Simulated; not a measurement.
# ScZn, r2SCAN: a self-consistent calculation at fixed positions

Program: an electronic-structure code (development build), plane waves with its own PAW datasets. The cell is a known structure type with other elements put in, at an estimated volume. It was generated, and needn't be a real material.

## Input

Lengths are in Å, energies in eV and positions fractional. Keys for the starting density, mixing and convergence are left out.

```yaml
crystal:
  lattice:
    - [3.137343, 0.0, 0.0]
    - [0.0, 3.137343, 0.0]
    - [0.0, 0.0, 3.137343]
  atoms:
    - { symbol: Sc, position: [0.5, 0.5, 0.5] }
    - { symbol: Zn, position: [0.0, 0.0, 0.0] }
kpoints:
  mp_grid: { grid: [6, 6, 6], shift: [0.0, 0.0, 0.0] }
magnetization:
  spin_polarized: false
scf:
  occupations: { method: fermi_dirac }
  lower_state_search: "off"
hamiltonian:
  pseudopotentials: { kind: paw }
  xc: r2scan
basis:
  ecutwfc: 500
```

## Result

- Free energy: -5466.7931 eV per cell, -2733.3966 eV per atom (its zero depends on the PAW datasets)
- Energy extrapolated to zero smearing: -5466.7674 eV per cell
- Valence electrons: 23
- k-points at the start of the run: 20
- Spin: not polarised

Electrons near each atom are the smooth valence density's integral over a sphere (radii in Å: Sc 1.40, Zn 1.40). The spheres may overlap, only waves up to 11 Å⁻¹ are summed, and the values aren't ionic charges.

| Atom | Electrons |
|---|---|
| Sc 1 | 9.76 |
| Zn 2 | 11.78 |

Long-wave Fourier components of the smooth valence density, as its integral over the cell times exp(-iG·r), in electrons:

| h k l | d, Å | Re | Im |
|---|---|---|---|
| 0 0 1 | 3.137 | 2.15 | 0.00 |
| 0 1 0 | 3.137 | 2.15 | 0.00 |
| 1 0 0 | 3.137 | 2.15 | 0.00 |
| 0 1 1 | 2.218 | 11.5 | 0.00 |
| 0 1 -1 | 2.218 | 11.5 | 0.00 |
| 1 0 1 | 2.218 | 11.5 | 0.00 |
| 1 0 -1 | 2.218 | 11.5 | 0.00 |
| 1 1 0 | 2.218 | 11.5 | 0.00 |
| 1 -1 0 | 2.218 | 11.5 | 0.00 |
| 1 1 1 | 1.811 | 2.18 | 0.00 |
| 1 1 -1 | 1.811 | 2.18 | 0.00 |
| 1 -1 1 | 1.811 | 2.18 | 0.00 |
| 1 -1 -1 | 1.811 | 2.18 | 0.00 |
| 0 0 2 | 1.569 | 7.72 | 0.00 |

This state isn't known to be the ground state.
